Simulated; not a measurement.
# Li8Cl7O, LDA: a self-consistent calculation at fixed positions

Program: an electronic-structure code (development build), plane waves with its own PAW datasets. The cell is a crystal's, with a point defect. It was generated, and needn't be a real material.

## Input

Lengths are in Å, energies in eV and positions fractional. Keys for the starting density, mixing and convergence are left out.

```yaml
crystal:
  lattice:
    - [0.0, 5.15665676, 5.15665676]
    - [5.15665676, 0.0, 5.15665676]
    - [5.15665676, 5.15665676, 0.0]
  atoms:
    - { symbol: Li, position: [0.0, 0.0, 0.0] }
    - { symbol: Li, position: [0.012202986, 0.012202986, 0.487797014] }
    - { symbol: Li, position: [0.012202986, 0.487797014, 0.012202986] }
    - { symbol: Li, position: [0.012202986, 0.487797014, 0.487797014] }
    - { symbol: Li, position: [0.487797014, 0.012202986, 0.012202986] }
    - { symbol: Li, position: [0.487797014, 0.012202986, 0.487797014] }
    - { symbol: Li, position: [0.487797014, 0.487797014, 0.012202986] }
    - { symbol: Li, position: [0.5, 0.5, 0.5] }
    - { symbol: Cl, position: [0.25, 0.25, 0.25] }
    - { symbol: Cl, position: [0.25, 0.25, 0.75] }
    - { symbol: Cl, position: [0.25, 0.75, 0.25] }
    - { symbol: Cl, position: [0.25, 0.75, 0.75] }
    - { symbol: Cl, position: [0.75, 0.25, 0.25] }
    - { symbol: Cl, position: [0.75, 0.25, 0.75] }
    - { symbol: Cl, position: [0.75, 0.75, 0.25] }
    - { symbol: O, position: [0.75, 0.75, 0.75], spin: 1.0 }
kpoints:
  mp_grid: { grid: [3, 3, 3], shift: [0.0, 0.0, 0.0] }
magnetization:
  spin_polarized: true
scf:
  occupations: { method: gaussian, width: 0.0331 }
hamiltonian:
  pseudopotentials: { kind: paw }
  xc: lda
basis:
  ecutwfc: 420
```

## Result

- Free energy: -9500.3555 eV per cell, -593.7722 eV per atom (its zero depends on the PAW datasets)
- Energy extrapolated to zero smearing: -9500.3511 eV per cell
- Valence electrons: 79
- k-points at the start of the run: 4
- Spin: collinear
- Total spin moment of the cell: about 1.0 μB

Electrons near each atom are the smooth valence density's integral over a sphere (radii in Å: Li 1.40, Cl 1.28, O 0.95). The spheres may overlap, only waves up to 11 Å⁻¹ are summed, and the values aren't ionic charges. The spin moments are the program's own, from other spheres that don't overlap.

| Atom | Electrons | Spin moment, μB |
|---|---|---|
| Li 1 | 2.64 | 0.00 |
| Li 2 | 2.62 | 0.00 |
| Li 3 | 2.62 | 0.00 |
| Li 4 | 2.62 | 0.00 |
| Li 5 | 2.62 | 0.00 |
| Li 6 | 2.62 | 0.00 |
| Li 7 | 2.62 | 0.00 |
| Li 8 | 2.64 | 0.00 |
| Cl 9 | 6.26 | 0.00 |
| Cl 10 | 6.22 | 0.01 |
| Cl 11 | 6.22 | 0.01 |
| Cl 12 | 6.22 | 0.01 |
| Cl 13 | 6.22 | 0.01 |
| Cl 14 | 6.22 | 0.01 |
| Cl 15 | 6.22 | 0.01 |
| O 16 | 5.28 | 0.92 |

Long-wave Fourier components of the smooth valence density, as its integral over the cell times exp(-iG·r), in electrons:

| h k l | d, Å | Re | Im |
|---|---|---|---|
| 0 1 0 | 5.954 | 0.00 | -1.29 |
| 1 0 0 | 5.954 | 0.00 | -1.29 |
| 1 1 1 | 5.954 | 0.00 | 1.29 |
| 0 0 1 | 5.954 | 0.00 | -1.29 |
| 0 1 1 | 5.157 | 0.03 | 0.00 |
| 1 0 1 | 5.157 | 0.03 | 0.00 |
| 1 1 0 | 5.157 | 0.03 | 0.00 |
| 1 2 1 | 3.646 | 0.61 | 0.00 |
| 1 -1 0 | 3.646 | 0.61 | 0.00 |
| 2 1 1 | 3.646 | 0.61 | 0.00 |
| 0 1 -1 | 3.646 | 0.61 | 0.00 |
| 1 0 -1 | 3.646 | 0.61 | 0.00 |
| 1 1 2 | 3.646 | 0.61 | 0.00 |
| 0 2 1 | 3.110 | 0.00 | -1.09 |

This state isn't known to be the ground state.
